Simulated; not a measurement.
# YS, PBE: a self-consistent calculation at fixed positions

Program: an electronic-structure code (development build), plane waves with its own PAW datasets. The cell is a known structure type with other elements put in, then strained and with its atoms displaced. It was generated, and needn't be a real material.

## Input

Lengths are in Å, energies in eV and positions fractional. Keys for the starting density, mixing and convergence are left out.

```yaml
crystal:
  lattice:
    - [0.00926, 2.777107, 2.773204]
    - [2.770227, 0.009784, 2.77268]
    - [2.772054, 2.77841, 0.007957]
  atoms:
    - { symbol: "Y", position: [0.005772, 0.949118, 0.996231] }
    - { symbol: S, position: [0.446261, 0.459453, 0.685266] }
kpoints:
  mp_grid: { grid: [6, 6, 6], shift: [0.0, 0.0, 0.0] }
magnetization:
  spin_polarized: false
scf:
  occupations: { method: fermi_dirac, width: 0.0112 }
  lower_state_search: "off"
hamiltonian:
  pseudopotentials: { kind: paw }
  xc: pbe
basis:
  ecutwfc: 420
```

## Result

- Free energy: -4753.1489 eV per cell, -2376.5745 eV per atom (its zero depends on the PAW datasets)
- Energy extrapolated to zero smearing: -4753.1486 eV per cell
- Valence electrons: 17
- k-points at the start of the run: 112
- Spin: not polarised

Electrons near each atom are the smooth valence density's integral over a sphere (radii in Å: Y 1.40, S 1.32). The spheres may overlap, only waves up to 11 Å⁻¹ are summed, and the values aren't ionic charges.

| Atom | Electrons |
|---|---|
| Y 1 | 9.25 |
| S 2 | 5.69 |

Long-wave Fourier components of the smooth valence density, as its integral over the cell times exp(-iG·r), in electrons:

| h k l | d, Å | Re | Im |
|---|---|---|---|
| 1 1 1 | 3.208 | 2.94 | 3.41 |
| 0 0 1 | 3.196 | 4.57 | 2.91 |
| 1 0 0 | 3.194 | 2.85 | -1.22 |
| 0 1 0 | 3.193 | 2.48 | 1.03 |
| 1 0 1 | 2.773 | 6.39 | -1.76 |
| 1 1 0 | 2.769 | 6.54 | 2.63 |
| 0 1 1 | 2.767 | 5.86 | -0.21 |
| 1 1 2 | 1.962 | 2.43 | 0.13 |
| 2 1 1 | 1.962 | 3.40 | 0.55 |
| 1 2 1 | 1.960 | 2.87 | 1.32 |
| 0 1 -1 | 1.956 | 2.72 | 1.56 |
| 1 -1 0 | 1.954 | 3.14 | -0.83 |
| 1 0 -1 | 1.954 | 2.71 | 0.59 |
| 2 1 2 | 1.675 | 1.79 | 0.73 |

This state isn't known to be the ground state.
